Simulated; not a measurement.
# Mn6Nb2, r2SCAN: a self-consistent calculation at fixed positions

Program: an electronic-structure code (development build), plane waves with its own PAW datasets. The cell is a known structure type with other elements put in, then strained and with its atoms displaced. It was generated, and needn't be a real material.

## Input

Lengths are in Å, energies in eV and positions fractional. Keys for the starting density, mixing and convergence are left out.

```yaml
crystal:
  lattice:
    - [2.905734, 4.396865, 0.132045]
    - [3.022652, -4.47624, 0.031673]
    - [-0.109398, -0.045534, -3.951826]
  atoms:
    - { symbol: Mn, position: [0.302276, 0.11337, 0.750615] }
    - { symbol: Mn, position: [0.681558, 0.864757, 0.2552] }
    - { symbol: Mn, position: [0.120088, 0.309516, 0.282385] }
    - { symbol: Mn, position: [0.886677, 0.696701, 0.749875] }
    - { symbol: Nb, position: [0.401518, 0.643663, 0.74986] }
    - { symbol: Nb, position: [0.604911, 0.348568, 0.264627] }
    - { symbol: Mn, position: [0.836285, 0.17058, 0.76083] }
    - { symbol: Mn, position: [0.172019, 0.847659, 0.238794] }
kpoints:
  mp_grid: { grid: [4, 4, 5], shift: [0.0, 0.5, 0.0] }
magnetization:
  spin_polarized: false
scf:
  occupations: { method: fermi_dirac }
  lower_state_search: "off"
hamiltonian:
  pseudopotentials: { kind: paw }
  xc: r2scan
basis:
  ecutwfc: 500
```

## Result

- Free energy: -32546.0630 eV per cell, -4068.2579 eV per atom (its zero depends on the PAW datasets)
- Energy extrapolated to zero smearing: -32545.8399 eV per cell
- Valence electrons: 116
- k-points at the start of the run: 40
- Spin: not polarised

Electrons near each atom are the smooth valence density's integral over a sphere (radii in Å: Mn 1.40, Nb 1.40). The spheres may overlap, only waves up to 11 Å⁻¹ are summed, and the values aren't ionic charges.

| Atom | Electrons |
|---|---|
| Mn 1 | 15.12 |
| Mn 2 | 15.08 |
| Mn 3 | 15.01 |
| Mn 4 | 15.03 |
| Nb 5 | 11.69 |
| Nb 6 | 11.65 |
| Mn 7 | 14.90 |
| Mn 8 | 14.98 |

Long-wave Fourier components of the smooth valence density, as its integral over the cell times exp(-iG·r), in electrons:

| h k l | d, Å | Re | Im |
|---|---|---|---|
| 0 1 0 | 4.988 | 11.0 | 0.36 |
| 1 0 0 | 4.862 | 6.36 | -0.89 |
| 1 -1 0 | 4.434 | 7.25 | -0.57 |
| 0 0 1 | 3.946 | -1.95 | 0.30 |
| 1 0 -1 | 3.156 | 4.23 | -1.09 |
| 0 1 -1 | 3.147 | -0.11 | 2.23 |
| 0 1 1 | 3.046 | 3.76 | 2.21 |
| 1 -1 -1 | 2.984 | -8.16 | -1.47 |
| 1 0 1 | 2.980 | -4.72 | 2.40 |
| 1 1 0 | 2.960 | -3.73 | -3.22 |
| 1 -1 1 | 2.914 | 5.09 | -1.98 |
| 1 -2 0 | 2.674 | -11.3 | -4.30 |
| 2 -1 0 | 2.616 | -14.1 | -1.56 |
| 0 2 0 | 2.494 | -24.8 | 1.34 |

This state isn't known to be the ground state.
